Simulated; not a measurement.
# TbSi2Ir2, r2SCAN: a self-consistent calculation at fixed positions

Program: an electronic-structure code (development build), plane waves with its own PAW datasets. The cell is a known structure type with other elements put in, then strained and with its atoms displaced. It was generated, and needn't be a real material.

## Input

Lengths are in Å, energies in eV and positions fractional. Keys for the starting density, mixing and convergence are left out.

```yaml
crystal:
  lattice:
    - [0.017715, 4.01808, -0.019453]
    - [4.14457, 0.017715, 0.002205]
    - [2.078555, 2.040728, -4.899241]
  atoms:
    - { symbol: Tb, position: [0.012623, 0.042175, 0.978762] }
    - { symbol: Si, position: [0.369431, 0.375749, 0.257813] }
    - { symbol: Si, position: [0.616257, 0.662085, 0.723876] }
    - { symbol: Ir, position: [0.752075, 0.22832, 0.524762] }
    - { symbol: Ir, position: [0.264387, 0.806756, 0.475242] }
kpoints:
  mp_grid: { grid: [5, 5, 4], shift: [0.5, 0.0, 0.5] }
magnetization:
  spin_polarized: false
scf:
  occupations: { method: fermi_dirac }
  lower_state_search: standard
hamiltonian:
  pseudopotentials: { kind: paw }
  xc: r2scan
basis:
  ecutwfc: 500
```

## Result

- Free energy: -35131.5209 eV per cell, -7026.3042 eV per atom (its zero depends on the PAW datasets)
- Energy extrapolated to zero smearing: -35131.4635 eV per cell
- Valence electrons: 61
- k-points at the start of the run: 50
- Spin: not polarised

Electrons near each atom are the smooth valence density's integral over a sphere (radii in Å: Tb 1.40, Si 1.40, Ir 1.40). The spheres may overlap, only waves up to 11 Å⁻¹ are summed, and the values aren't ionic charges.

| Atom | Electrons |
|---|---|
| Tb 1 | 16.84 |
| Si 2 | 4.22 |
| Si 3 | 4.40 |
| Ir 4 | 16.51 |
| Ir 5 | 16.51 |

Long-wave Fourier components of the smooth valence density, as the integral over the cell of the density times exp(-iG·r), in electrons:

| h k l | d, Å | Re | Im |
|---|---|---|---|
| 0 0 1 | 4.890 | -12.6 | 2.02 |
| 0 1 0 | 3.818 | 16.8 | -3.96 |
| 0 1 1 | 3.814 | 8.67 | -1.39 |
| 1 0 1 | 3.729 | 8.40 | 0.64 |
| 1 0 0 | 3.704 | 9.87 | -1.13 |
| 1 1 1 | 2.897 | -5.99 | 0.74 |
| 1 -1 0 | 2.872 | -5.90 | 1.31 |
| 0 1 -1 | 2.564 | 3.84 | -3.41 |
| 0 1 2 | 2.561 | 10.0 | 0.14 |
| 1 0 2 | 2.543 | 15.3 | 1.80 |
| 1 0 -1 | 2.520 | 13.8 | -2.27 |
| 1 1 2 | 2.499 | 25.7 | -3.40 |
| 1 1 0 | 2.486 | 24.3 | -5.81 |
| 1 -1 1 | 2.485 | 24.0 | 3.87 |

This state isn't known to be the ground state. Spin polarisation was switched off, and a magnetic state may lie much lower.
